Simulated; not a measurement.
# Te2HoCs, a composed functional: a self-consistent calculation at fixed positions

Program: an electronic-structure code (development build), plane waves with its own PAW datasets. The cell is a known structure type with other elements put in, then strained and with its atoms displaced. It was generated, and needn't be a real material.

## Input

Lengths are in Å, energies in eV and positions fractional. Keys for the starting density, mixing and convergence are left out.

```yaml
crystal:
  lattice:
    - [4.596785, 0.010916, 0.000268]
    - [-2.288939, 3.97825, -0.011576]
    - [-2.294748, 1.298151, 8.479149]
  atoms:
    - { symbol: Te, position: [0.261739, 0.751961, 0.783916] }
    - { symbol: Te, position: [0.720802, 0.266046, 0.194626] }
    - { symbol: Ho, position: [0.949248, 0.950789, 0.014556] }
    - { symbol: Cs, position: [0.539766, 0.48447, 0.514152] }
kpoints:
  mp_grid: { grid: [5, 5, 2], shift: [0.5, 0.0, 0.5] }
magnetization:
  spin_polarized: false
scf:
  occupations: { method: fermi_dirac }
  lower_state_search: "off"
hamiltonian:
  pseudopotentials: { kind: paw }
  xc: { exchange: { b88: 0.53, pbe: 0.47 }, correlation: lyp }
basis:
  ecutwfc: 420
```

## Result

- Free energy: -30982.2906 eV per cell, -7745.5727 eV per atom (its zero depends on the PAW datasets)
- Energy extrapolated to zero smearing: -30981.9334 eV per cell
- Valence electrons: 62
- k-points at the start of the run: 25
- Spin: not polarised

Electrons near each atom are the smooth valence density's integral over a sphere (radii in Å: Te 1.40, Ho 1.40, Cs 1.40). The spheres may overlap, only waves up to 11 Å⁻¹ are summed, and the values aren't ionic charges.

| Atom | Electrons |
|---|---|
| Te 1 | 14.20 |
| Te 2 | 14.26 |
| Ho 3 | 18.84 |
| Cs 4 | 6.72 |

Long-wave Fourier components of the smooth valence density, as its integral over the cell times exp(-iG·r), in electrons:

| h k l | d, Å | Re | Im |
|---|---|---|---|
| 0 0 1 | 8.483 | 20.1 | -0.53 |
| 0 0 2 | 4.242 | 0.61 | -6.59 |
| 1 0 0 | 3.940 | 7.51 | 5.94 |
| 0 1 0 | 3.939 | 9.38 | 4.41 |
| 1 -1 -1 | 3.924 | 8.72 | 2.64 |
| 1 0 -1 | 3.810 | -3.82 | 5.79 |
| 1 -1 0 | 3.796 | -2.52 | -3.82 |
| 0 1 1 | 3.796 | -2.47 | 3.16 |
| 0 1 -1 | 3.385 | 36.7 | 3.91 |
| 1 0 1 | 3.376 | 36.7 | 4.41 |
| 1 -1 -2 | 3.366 | 37.2 | 1.69 |
| 1 0 -2 | 3.144 | 0.76 | 7.66 |
| 1 -1 1 | 3.137 | 2.47 | -1.30 |
| 0 1 2 | 3.128 | 0.93 | 1.28 |

This state isn't known to be the ground state.
